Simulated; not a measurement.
# Ga4Ni2Y2, PBE: a self-consistent calculation at fixed positions

Program: an electronic-structure code (development build), plane waves with its own PAW datasets. The cell matches entry 1523101 of the Crystallography Open Database, at 0.992 times its volume per atom.

## Input

Lengths are in Å, energies in eV and positions fractional. Keys for the starting density, mixing and convergence are left out.

```yaml
crystal:
  lattice:
    - [4.119866, 0.0, 0.0]
    - [2.059933, -5.011457, 0.0]
    - [0.0, 0.0, -6.602158]
  atoms:
    - { symbol: Ga, position: [0.356, 0.288, 0.944] }
    - { symbol: Ga, position: [0.644, 0.712, 0.444] }
    - { symbol: Ga, position: [0.644, 0.712, 0.056] }
    - { symbol: Ga, position: [0.356, 0.288, 0.556] }
    - { symbol: Ni, position: [0.791, 0.418, 0.75] }
    - { symbol: Ni, position: [0.209, 0.582, 0.25] }
    - { symbol: "Y", position: [0.072, 0.856, 0.75] }
    - { symbol: "Y", position: [0.928, 0.144, 0.25] }
kpoints:
  mp_grid: { grid: [5, 4, 3], shift: [0.0, 0.5, 0.5] }
magnetization:
  spin_polarized: false
scf:
  occupations: { method: fermi_dirac }
  lower_state_search: "off"
hamiltonian:
  pseudopotentials: { kind: paw }
  xc: pbe
basis:
  ecutwfc: 420
```

## Result

- Free energy: -34514.1478 eV per cell, -4314.2685 eV per atom (its zero depends on the PAW datasets)
- Energy extrapolated to zero smearing: -34514.0899 eV per cell
- Valence electrons: 110
- k-points at the start of the run: 20
- Spin: not polarised

Electrons near each atom are the smooth valence density's integral over a sphere (radii in Å: Ga 1.40, Ni 1.38, Y 1.40). The spheres may overlap, only waves up to 11 Å⁻¹ are summed, and the values aren't ionic charges.

| Atom | Electrons |
|---|---|
| Ga 1 | 12.28 |
| Ga 2 | 12.28 |
| Ga 3 | 12.28 |
| Ga 4 | 12.28 |
| Ni 5 | 17.84 |
| Ni 6 | 17.84 |
| Y 7 | 8.96 |
| Y 8 | 8.96 |

Long-wave Fourier components of the smooth valence density, as its integral over the cell times exp(-iG·r), in electrons:

| h k l | d, Å | Re | Im |
|---|---|---|---|
| 0 1 0 | 5.011 | -28.8 | 0.00 |
| 0 1 1 | 3.992 | 18.1 | 0.00 |
| 0 1 -1 | 3.992 | -18.1 | 0.00 |
| 1 0 0 | 3.811 | -5.59 | 0.00 |
| 1 1 0 | 3.811 | -5.59 | 0.00 |
| 0 0 2 | 3.301 | -11.0 | 0.00 |
| 1 0 1 | 3.300 | -12.2 | 0.00 |
| 1 0 -1 | 3.300 | 12.2 | 0.00 |
| 1 1 1 | 3.300 | 12.2 | 0.00 |
| 1 1 -1 | 3.300 | -12.2 | 0.00 |
| 0 1 2 | 2.757 | 10.7 | 0.00 |
| 0 1 -2 | 2.757 | 10.7 | 0.00 |
| 1 2 0 | 2.595 | 14.6 | 0.00 |
| 1 -1 0 | 2.595 | 14.6 | 0.00 |

This state isn't known to be the ground state.
